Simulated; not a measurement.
# HoBr2, CAM-B3LYP: a self-consistent calculation at fixed positions

Program: an electronic-structure code (development build), plane waves with its own PAW datasets. The system is an isolated atom, molecule or cluster in a periodic box.

## Input

Lengths are in Å, energies in eV and positions fractional. Keys for the starting density, mixing and convergence are left out.

```yaml
crystal:
  lattice:
    - [14.709331, 0.0, 0.0]
    - [0.0, 14.709331, 0.0]
    - [0.0, 0.0, 14.709331]
  atoms:
    - { symbol: Ho, position: [0.5, 0.5, 0.5], spin: 4 }
    - { symbol: Br, position: [0.671262465, 0.5, 0.618809999] }
    - { symbol: Br, position: [0.328737535, 0.5, 0.618809999] }
kpoints:
  mp_grid: { grid: [1, 1, 1], shift: [0, 0, 0] }
magnetization:
  spin_polarized: true
scf:
  occupations: { method: fermi_dirac, width: 0.0466 }
hamiltonian:
  pseudopotentials: { kind: paw }
  xc: cam_b3lyp
basis:
  ecutwfc: 420
```

## Result

- Free energy: -16940.8432 eV per cell, -5646.9477 eV per atom (its zero depends on the PAW datasets)
- Energy extrapolated to zero smearing: -16940.8432 eV per cell
- Valence electrons: 35
- k-points at the start of the run: 1
- Spin: collinear
- Total spin moment of the cell: about 3.0 μB

Electrons near each atom are the smooth valence density's integral over a sphere (radii in Å: Ho 1.40, Br 1.40). The spheres may overlap, only waves up to 11 Å⁻¹ are summed, and the values aren't ionic charges. The spin moments are the program's own, from other spheres that don't overlap.

| Atom | Electrons | Spin moment, μB |
|---|---|---|
| Ho 1 | 18.79 | 3.01 |
| Br 2 | 6.01 | -0.01 |
| Br 3 | 6.01 | -0.01 |

Long-wave Fourier components of the smooth valence density, as its integral over the cell times exp(-iG·r), in electrons:

| h k l | d, Å | Re | Im |
|---|---|---|---|
| 0 0 1 | 14.709 | -30.2 | 9.91 |
| 0 1 0 | 14.709 | -34.0 | 0.00 |
| 1 0 0 | 14.709 | -26.4 | 0.00 |
| 0 1 1 | 10.401 | 29.5 | -9.48 |
| 0 1 -1 | 10.401 | 29.5 | 9.48 |
| 1 0 1 | 10.401 | 24.0 | -4.63 |
| 1 0 -1 | 10.401 | 24.0 | 4.63 |
| 1 1 0 | 10.401 | 25.8 | 0.00 |
| 1 -1 0 | 10.401 | 25.8 | 0.00 |
| 1 1 1 | 8.492 | -23.5 | 4.43 |
| 1 1 -1 | 8.492 | -23.5 | -4.43 |
| 1 -1 1 | 8.492 | -23.5 | 4.43 |
| 1 -1 -1 | 8.492 | -23.5 | -4.43 |
| 0 0 2 | 7.355 | 19.7 | -12.9 |

This state isn't known to be the ground state.
